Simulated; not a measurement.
# Ga2I6, PBEsol: a self-consistent calculation at fixed positions

Program: an electronic-structure code (development build), plane waves with its own PAW datasets. The cell is a known structure type with other elements put in, then strained and with its atoms displaced. It was generated, and needn't be a real material.

## Input

Lengths are in Å, energies in eV and positions fractional. Keys for the starting density, mixing and convergence are left out.

```yaml
crystal:
  lattice:
    - [6.662909, -0.032736, 0.00298]
    - [-0.032736, 6.508036, 0.017775]
    - [0.00298, 0.017775, 6.66484]
  atoms:
    - { symbol: Ga, position: [0.012885, 0.973783, 0.973538] }
    - { symbol: Ga, position: [0.489175, 0.516739, 0.48475] }
    - { symbol: I, position: [0.227612, 0.009388, 0.51072] }
    - { symbol: I, position: [0.499651, 0.739533, 0.001618] }
    - { symbol: I, position: [0.749602, 0.978634, 0.49294] }
    - { symbol: I, position: [0.511992, 0.253424, 0.987063] }
    - { symbol: I, position: [0.027624, 0.520541, 0.780028] }
    - { symbol: I, position: [0.995643, 0.503183, 0.242848] }
kpoints:
  mp_grid: { grid: [3, 3, 3], shift: [0.5, 0.5, 0.0] }
magnetization:
  spin_polarized: false
scf:
  occupations: { method: fermi_dirac }
  lower_state_search: "off"
hamiltonian:
  pseudopotentials: { kind: paw }
  xc: pbesol
basis:
  ecutwfc: 420
```

## Result

- Free energy: -52080.1792 eV per cell, -6510.0224 eV per atom (its zero depends on the PAW datasets)
- Energy extrapolated to zero smearing: -52080.1133 eV per cell
- Valence electrons: 128
- k-points at the start of the run: 14
- Spin: not polarised

Electrons near each atom are the smooth valence density's integral over a sphere (radii in Å: Ga 1.40, I 1.40). The spheres may overlap, only waves up to 11 Å⁻¹ are summed, and the values aren't ionic charges.

| Atom | Electrons |
|---|---|
| Ga 1 | 11.43 |
| Ga 2 | 11.40 |
| I 3 | 14.94 |
| I 4 | 14.96 |
| I 5 | 14.93 |
| I 6 | 14.97 |
| I 7 | 14.98 |
| I 8 | 14.98 |

Long-wave Fourier components of the smooth valence density, as its integral over the cell times exp(-iG·r), in electrons:

| h k l | d, Å | Re | Im |
|---|---|---|---|
| 0 0 1 | 6.665 | 3.43 | 1.97 |
| 1 0 0 | 6.663 | 1.93 | -2.67 |
| 0 1 0 | 6.508 | -1.46 | 6.43 |
| 1 0 1 | 4.714 | -0.03 | 1.83 |
| 1 0 -1 | 4.710 | -8.28 | -1.28 |
| 1 -1 0 | 4.679 | -1.15 | -0.67 |
| 0 1 1 | 4.669 | -9.89 | 3.37 |
| 0 1 -1 | 4.644 | -9.34 | -3.44 |
| 1 1 0 | 4.633 | -3.17 | 4.28 |
| 1 -1 -1 | 3.835 | -8.78 | -5.10 |
| 1 -1 1 | 3.824 | -4.96 | -3.29 |
| 1 1 1 | 3.812 | -3.71 | 3.52 |
| 1 1 -1 | 3.796 | 3.36 | 0.20 |
| 0 0 2 | 3.332 | 40.1 | 9.00 |

This state isn't known to be the ground state.
